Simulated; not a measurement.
# Co2Ir2, PBEsol: a self-consistent calculation at fixed positions

Program: an electronic-structure code (development build), plane waves with its own PAW datasets. The cell is a known structure type with other elements put in, at an estimated volume, with no exact symmetry. It was generated, and needn't be a real material.

## Input

Lengths are in Å, energies in eV and positions fractional. Keys for the starting density, mixing and convergence are left out.

```yaml
crystal:
  lattice:
    - [3.862314, -0.065681, -0.016029]
    - [-0.065681, 3.775131, 0.026204]
    - [-0.013227, 0.021623, 3.203164]
  atoms:
    - { symbol: Co, position: [0.041955, 0.433922, 0.428501], spin: 2.35, spin_axis: [0.14013, 0.81914, -0.55621] }
    - { symbol: Co, position: [0.557557, 0.023624, 0.532796], spin: 2.35, spin_axis: [-0.04022, -0.55658, -0.82982] }
    - { symbol: Ir, position: [0.518224, 0.531927, 0.051536] }
    - { symbol: Ir, position: [0.011581, 0.93653, 0.056272] }
kpoints:
  mp_grid: { grid: [5, 5, 6], shift: [0.5, 0.5, 0.0] }
magnetization:
  noncollinear: true
  spin_orbit: false
scf:
  occupations: { method: fermi_dirac }
hamiltonian:
  pseudopotentials: { kind: paw }
  xc: pbesol
basis:
  ecutwfc: 420
```

## Result

The moments were held by a constraint that the input above leaves out: spin_locking {"lock_directions": true}.

- Free energy: -33781.8931 eV per cell, -8445.4733 eV per atom (its zero depends on the PAW datasets)
- Energy extrapolated to zero smearing: -33781.7912 eV per cell
- Valence electrons: 68
- k-points at the start of the run: 76
- Spin: spinor wavefunctions, with every site's spin moment under 0.01 μB

Electrons near each atom are the smooth valence density's integral over a sphere (radii in Å: Co 1.39, Ir 1.40). The spheres may overlap, only waves up to 11 Å⁻¹ are summed, and the values aren't ionic charges.

| Atom | Electrons |
|---|---|
| Co 1 | 17.94 |
| Co 2 | 17.56 |
| Ir 3 | 16.56 |
| Ir 4 | 16.63 |

Long-wave Fourier components of the smooth valence density, as its integral over the cell times exp(-iG·r), in electrons:

| h k l | d, Å | Re | Im |
|---|---|---|---|
| 1 0 0 | 3.861 | 0.45 | 1.83 |
| 0 1 0 | 3.773 | 0.34 | -0.65 |
| 0 0 1 | 3.203 | -4.64 | -10.0 |
| 1 -1 0 | 2.746 | -4.05 | 6.80 |
| 1 1 0 | 2.653 | -5.43 | 4.09 |
| 1 0 -1 | 2.475 | 2.48 | 6.19 |
| 0 1 1 | 2.458 | -2.20 | 16.7 |
| 1 0 1 | 2.455 | -1.52 | -8.03 |
| 0 1 -1 | 2.426 | -2.02 | 3.30 |
| 1 -1 -1 | 2.101 | 25.9 | -7.32 |
| 1 -1 1 | 2.069 | 28.4 | -12.0 |
| 1 1 1 | 2.047 | 25.9 | -4.56 |
| 1 1 -1 | 2.039 | 28.9 | -2.04 |
| 2 0 0 | 1.930 | 25.3 | -12.7 |
